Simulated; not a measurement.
# CoSbSr2O6, r2SCAN: a self-consistent calculation at fixed positions

Program: an electronic-structure code (development build), plane waves with its own PAW datasets. The cell is a known structure type with other elements put in, at an estimated volume. It was generated, and needn't be a real material.

## Input

Lengths are in Å, energies in eV and positions fractional. Keys for the starting density, mixing and convergence are left out.

```yaml
crystal:
  lattice:
    - [0.0, 3.91035596, 3.91035596]
    - [3.91035596, 0.0, 3.91035596]
    - [3.91035596, 3.91035596, 0.0]
  atoms:
    - { symbol: Co, position: [0.0, 0.0, 0.0], spin: 4.0 }
    - { symbol: Sb, position: [0.5, 0.5, 0.5] }
    - { symbol: Sr, position: [0.25, 0.25, 0.25] }
    - { symbol: Sr, position: [0.75, 0.75, 0.75] }
    - { symbol: O, position: [0.753173883, 0.246826117, 0.246826117] }
    - { symbol: O, position: [0.246826117, 0.753173883, 0.753173883] }
    - { symbol: O, position: [0.246826117, 0.753173883, 0.246826117] }
    - { symbol: O, position: [0.753173883, 0.246826117, 0.753173883] }
    - { symbol: O, position: [0.246826117, 0.246826117, 0.753173883] }
    - { symbol: O, position: [0.753173883, 0.753173883, 0.246826117] }
kpoints:
  mp_grid: { grid: [4, 4, 4], shift: [0.0, 0.0, 0.0] }
magnetization:
  spin_polarized: true
scf:
  occupations: { method: fermi_dirac }
hamiltonian:
  pseudopotentials: { kind: paw }
  xc: r2scan
basis:
  ecutwfc: 500
```

## Result

- Free energy: -22158.8478 eV per cell, -2215.8848 eV per atom (its zero depends on the PAW datasets)
- Energy extrapolated to zero smearing: -22158.8468 eV per cell
- Valence electrons: 88
- k-points at the start of the run: 36 (the crystal's symmetry wasn't imposed)
- Spin: collinear, with every site's spin moment under 0.01 μB

Electrons near each atom are the smooth valence density's integral over a sphere (radii in Å: Co 1.39, Sb 1.40, Sr 1.40, O 0.95). The spheres may overlap, only waves up to 11 Å⁻¹ are summed, and the values aren't ionic charges.

| Atom | Electrons |
|---|---|
| Co 1 | 17.48 |
| Sb 2 | 13.97 |
| Sr 3 | 8.04 |
| Sr 4 | 8.04 |
| O 5 | 5.78 |
| O 6 | 5.78 |
| O 7 | 5.78 |
| O 8 | 5.78 |
| O 9 | 5.78 |
| O 10 | 5.78 |

Long-wave Fourier components of the smooth valence density, as its integral over the cell times exp(-iG·r), in electrons:

| h k l | d, Å | Re | Im |
|---|---|---|---|
| 0 1 0 | 4.515 | 3.86 | 0.00 |
| 1 0 0 | 4.515 | 3.86 | 0.00 |
| 0 0 1 | 4.515 | 3.86 | 0.00 |
| 1 1 1 | 4.515 | 3.86 | 0.00 |
| 1 1 0 | 3.910 | 22.4 | 0.00 |
| 0 1 1 | 3.910 | 22.4 | 0.00 |
| 1 0 1 | 3.910 | 22.4 | 0.00 |
| 1 -1 0 | 2.765 | 19.7 | 0.00 |
| 0 1 -1 | 2.765 | 19.7 | 0.00 |
| 1 0 -1 | 2.765 | 19.7 | 0.00 |
| 1 2 1 | 2.765 | 19.7 | 0.00 |
| 2 1 1 | 2.765 | 19.7 | 0.00 |
| 1 1 2 | 2.765 | 19.7 | 0.00 |
| 1 -1 1 | 2.358 | 3.56 | 0.00 |

This state isn't known to be the ground state.
